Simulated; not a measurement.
# Ag2Pb2P2, PBE: a self-consistent calculation at fixed positions

Program: an electronic-structure code (development build), plane waves with its own PAW datasets. The cell is a known structure type with other elements put in, then strained and with its atoms displaced. It was generated, and needn't be a real material.

## Input

Lengths are in Å, energies in eV and positions fractional. Keys for the starting density, mixing and convergence are left out.

```yaml
crystal:
  lattice:
    - [4.389614, -0.067422, -0.00601]
    - [-0.067422, 4.23235, 0.01837]
    - [-0.010781, 0.03295, 7.795653]
  atoms:
    - { symbol: Ag, position: [0.000741, 0.996153, 0.002351] }
    - { symbol: Ag, position: [0.50252, 0.486016, 0.002321] }
    - { symbol: Pb, position: [0.490355, 0.00097, 0.643882] }
    - { symbol: Pb, position: [0.995908, 0.491364, 0.354938] }
    - { symbol: P, position: [0.485599, 0.99496, 0.184776] }
    - { symbol: P, position: [0.005705, 0.497972, 0.814947] }
kpoints:
  mp_grid: { grid: [4, 4, 3], shift: [0.5, 0.0, 0.5] }
magnetization:
  spin_polarized: false
scf:
  occupations: { method: fermi_dirac }
  lower_state_search: "off"
hamiltonian:
  pseudopotentials: { kind: paw }
  xc: pbe
basis:
  ecutwfc: 420
```

## Result

- Free energy: -40503.9843 eV per cell, -6750.6640 eV per atom (its zero depends on the PAW datasets)
- Energy extrapolated to zero smearing: -40503.9263 eV per cell
- Valence electrons: 76
- k-points at the start of the run: 24
- Spin: not polarised

Electrons near each atom are the smooth valence density's integral over a sphere (radii in Å: Ag 1.40, Pb 1.40, P 1.39). The spheres may overlap, only waves up to 11 Å⁻¹ are summed, and the values aren't ionic charges.

| Atom | Electrons |
|---|---|
| Ag 1 | 18.14 |
| Ag 2 | 18.14 |
| Pb 3 | 11.82 |
| Pb 4 | 11.82 |
| P 5 | 4.37 |
| P 6 | 4.33 |

Long-wave Fourier components of the smooth valence density, as its integral over the cell times exp(-iG·r), in electrons:

| h k l | d, Å | Re | Im |
|---|---|---|---|
| 0 0 1 | 7.795 | 23.6 | -0.57 |
| 1 0 0 | 4.388 | 0.03 | -0.57 |
| 0 1 0 | 4.231 | 0.07 | -1.51 |
| 0 0 2 | 3.898 | 21.1 | -0.91 |
| 1 0 -1 | 3.828 | -0.44 | 9.73 |
| 1 0 1 | 3.820 | 0.54 | -9.28 |
| 0 1 1 | 3.732 | -0.26 | 8.83 |
| 0 1 -1 | 3.705 | 0.24 | -9.93 |
| 1 -1 0 | 3.094 | 6.65 | -2.02 |
| 1 1 0 | 2.999 | 6.87 | -0.02 |
| 1 0 -2 | 2.918 | 0.55 | -16.0 |
| 1 0 2 | 2.910 | -0.77 | 16.6 |
| 1 -1 -1 | 2.884 | 31.6 | -1.15 |
| 0 1 2 | 2.879 | 0.51 | -16.7 |

This state isn't known to be the ground state.
